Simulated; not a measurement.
# I3ZrGe, r2SCAN: a self-consistent calculation at fixed positions

Program: an electronic-structure code (development build), plane waves with its own PAW datasets. The cell is a known structure type with other elements put in, at an estimated volume. It was generated, and needn't be a real material.

## Input

Lengths are in Å, energies in eV and positions fractional. Keys for the starting density, mixing and convergence are left out.

```yaml
crystal:
  lattice:
    - [3.991045, 2.304227, 3.377457]
    - [-3.991045, 2.304227, 3.377457]
    - [0.0, -4.608463, 3.377457]
  atoms:
    - { symbol: I, position: [0.50693, 0.99874, 0.50693] }
    - { symbol: I, position: [0.50693, 0.50693, 0.99874] }
    - { symbol: I, position: [0.99874, 0.50693, 0.50693] }
    - { symbol: Zr, position: [0.01, 0.01, 0.01] }
    - { symbol: Ge, position: [0.53943, 0.53943, 0.53943] }
kpoints:
  mp_grid: { grid: [3, 3, 3], shift: [0.0, 0.0, 0.0] }
magnetization:
  spin_polarized: false
scf:
  occupations: { method: fermi_dirac }
  lower_state_search: "off"
hamiltonian:
  pseudopotentials: { kind: paw }
  xc: r2scan
basis:
  ecutwfc: 500
```

## Result

- Free energy: -31078.7253 eV per cell, -6215.7451 eV per atom (its zero depends on the PAW datasets)
- Energy extrapolated to zero smearing: -31078.5715 eV per cell
- Valence electrons: 77
- k-points at the start of the run: 6
- Spin: not polarised

Electrons near each atom are the smooth valence density's integral over a sphere (radii in Å: I 1.40, Zr 1.40, Ge 1.40). The spheres may overlap, only waves up to 11 Å⁻¹ are summed, and the values aren't ionic charges.

| Atom | Electrons |
|---|---|
| I 1 | 15.12 |
| I 2 | 15.12 |
| I 3 | 15.12 |
| Zr 4 | 9.75 |
| Ge 5 | 12.78 |

Long-wave Fourier components of the smooth valence density, as its integral over the cell times exp(-iG·r), in electrons:

| h k l | d, Å | Re | Im |
|---|---|---|---|
| 0 1 0 | 5.710 | -16.9 | 3.78 |
| 1 0 0 | 5.710 | -16.9 | 3.78 |
| 0 0 1 | 5.710 | -16.9 | 3.78 |
| 1 0 1 | 4.086 | 4.79 | -6.41 |
| 1 1 0 | 4.086 | 4.79 | -6.41 |
| 0 1 1 | 4.086 | 4.79 | -6.41 |
| 0 1 -1 | 3.991 | 6.15 | 0.00 |
| 1 0 -1 | 3.991 | 6.15 | 0.00 |
| 1 -1 0 | 3.991 | 6.15 | 0.00 |
| 1 1 1 | 3.377 | 32.1 | 3.02 |
| 1 1 -1 | 3.271 | 29.0 | 1.20 |
| 1 -1 1 | 3.271 | 29.0 | 1.20 |
| 1 -1 -1 | 3.271 | 29.0 | -1.20 |
| 0 2 0 | 2.855 | 42.8 | -6.64 |

This state isn't known to be the ground state.
